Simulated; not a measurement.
# Se2O6Pb2, PBE: a self-consistent calculation at fixed positions

Program: an electronic-structure code (development build), plane waves with its own PAW datasets. The cell is strained, with displaced atoms. It was generated, and needn't be a real material.

## Input

Lengths are in Å, energies in eV and positions fractional. Keys for the starting density, mixing and convergence are left out.

```yaml
crystal:
  lattice:
    - [5.305408, -0.115119, 4.295353]
    - [-0.100112, 5.279015, -0.027488]
    - [-1.766843, 0.011117, 4.255265]
  atoms:
    - { symbol: Se, position: [0.345867, 0.780106, 0.573292] }
    - { symbol: Se, position: [0.658174, 0.255351, 0.437497] }
    - { symbol: O, position: [0.836704, 0.014138, 0.277116] }
    - { symbol: O, position: [0.182805, 0.527203, 0.714654] }
    - { symbol: O, position: [0.177345, 0.95149, 0.674532] }
    - { symbol: O, position: [0.800688, 0.47689, 0.324601] }
    - { symbol: Pb, position: [0.206506, 0.234667, 0.138046] }
    - { symbol: Pb, position: [0.775392, 0.764834, 0.86507] }
    - { symbol: O, position: [0.63245, 0.230217, 0.791897] }
    - { symbol: O, position: [0.369579, 0.744654, 0.201816] }
kpoints:
  mp_grid: { grid: [3, 4, 4], shift: [0.5, 0.0, 0.0] }
magnetization:
  spin_polarized: false
scf:
  occupations: { method: methfessel_paxton, width: 0.0563 }
  lower_state_search: "off"
hamiltonian:
  pseudopotentials: { kind: paw }
  xc: pbe
basis:
  ecutwfc: 420
```

## Result

- Free energy: -38147.4467 eV per cell, -3814.7447 eV per atom (its zero depends on the PAW datasets)
- Energy extrapolated to zero smearing: -38147.4467 eV per cell
- Valence electrons: 96
- k-points at the start of the run: 26
- Spin: not polarised

Electrons near each atom are the smooth valence density's integral over a sphere (radii in Å: Se 1.40, O 0.95, Pb 1.40). The spheres may overlap, only waves up to 11 Å⁻¹ are summed, and the values aren't ionic charges.

| Atom | Electrons |
|---|---|
| Se 1 | 18.05 |
| Se 2 | 17.98 |
| O 3 | 5.67 |
| O 4 | 5.73 |
| O 5 | 6.13 |
| O 6 | 6.05 |
| Pb 7 | 11.71 |
| Pb 8 | 11.74 |
| O 9 | 5.86 |
| O 10 | 5.75 |

Long-wave Fourier components of the smooth valence density, as its integral over the cell times exp(-iG·r), in electrons:

| h k l | d, Å | Re | Im |
|---|---|---|---|
| 1 0 0 | 6.543 | -9.03 | 0.48 |
| 0 1 0 | 5.276 | 4.51 | 1.15 |
| 0 0 1 | 4.419 | -14.2 | 0.64 |
| 1 0 1 | 4.265 | 15.4 | -1.45 |
| 1 -1 0 | 4.185 | -12.7 | -1.18 |
| 1 1 0 | 4.034 | 12.9 | -2.50 |
| 0 1 1 | 3.413 | -16.1 | 1.11 |
| 0 1 -1 | 3.362 | 15.5 | -0.39 |
| 1 -1 1 | 3.333 | 30.7 | 1.53 |
| 1 1 1 | 3.301 | -31.5 | 2.17 |
| 2 0 0 | 3.272 | -35.7 | -1.73 |
| 1 0 -1 | 3.259 | 4.21 | 1.04 |
| 2 0 1 | 3.080 | 10.7 | -0.94 |
| 2 -1 0 | 2.829 | 30.9 | 3.03 |

This state isn't known to be the ground state.
